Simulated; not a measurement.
# BeTe, PBE: a self-consistent calculation at fixed positions

Program: an electronic-structure code (development build), plane waves with its own PAW datasets. The cell is a known structure type with other elements put in, at an estimated volume. It was generated, and needn't be a real material.

## Input

Lengths are in Å, energies in eV and positions fractional. Keys for the starting density, mixing and convergence are left out.

```yaml
crystal:
  lattice:
    - [0.0, 2.726186, 2.726186]
    - [2.726186, 0.0, 2.726186]
    - [2.726186, 2.726186, 0.0]
  atoms:
    - { symbol: Be, position: [0.0, 0.0, 0.0] }
    - { symbol: Te, position: [0.5, 0.5, 0.5] }
kpoints:
  mp_grid: { grid: [6, 6, 6], shift: [0.0, 0.0, 0.0] }
magnetization:
  spin_polarized: false
scf:
  occupations: { method: gaussian, width: 0.2797 }
  lower_state_search: "off"
hamiltonian:
  pseudopotentials: { kind: paw }
  xc: pbe
basis:
  ecutwfc: 420
```

## Result

- Free energy: -7072.3895 eV per cell, -3536.1948 eV per atom (its zero depends on the PAW datasets)
- Energy extrapolated to zero smearing: -7072.3741 eV per cell
- Valence electrons: 18
- k-points at the start of the run: 16
- Spin: not polarised

Electrons near each atom are the smooth valence density's integral over a sphere (radii in Å: Be 1.31, Te 1.40). The spheres may overlap, only waves up to 11 Å⁻¹ are summed, and the values aren't ionic charges.

| Atom | Electrons |
|---|---|
| Be 1 | 1.50 |
| Te 2 | 14.14 |

Long-wave Fourier components of the smooth valence density, as its integral over the cell times exp(-iG·r), in electrons:

| h k l | d, Å | Re | Im |
|---|---|---|---|
| 0 1 0 | 3.148 | -9.25 | 0.00 |
| 1 0 0 | 3.148 | -9.25 | 0.00 |
| 0 0 1 | 3.148 | -9.25 | 0.00 |
| 1 1 1 | 3.148 | -9.25 | 0.00 |
| 0 1 1 | 2.726 | 8.88 | 0.00 |
| 1 0 1 | 2.726 | 8.88 | 0.00 |
| 1 1 0 | 2.726 | 8.88 | 0.00 |
| 0 1 -1 | 1.928 | 5.64 | 0.00 |
| 1 0 -1 | 1.928 | 5.64 | 0.00 |
| 1 1 2 | 1.928 | 5.64 | 0.00 |
| 1 2 1 | 1.928 | 5.64 | 0.00 |
| 1 -1 0 | 1.928 | 5.64 | 0.00 |
| 2 1 1 | 1.928 | 5.64 | 0.00 |
| 0 2 1 | 1.644 | -4.53 | 0.00 |

This state isn't known to be the ground state.
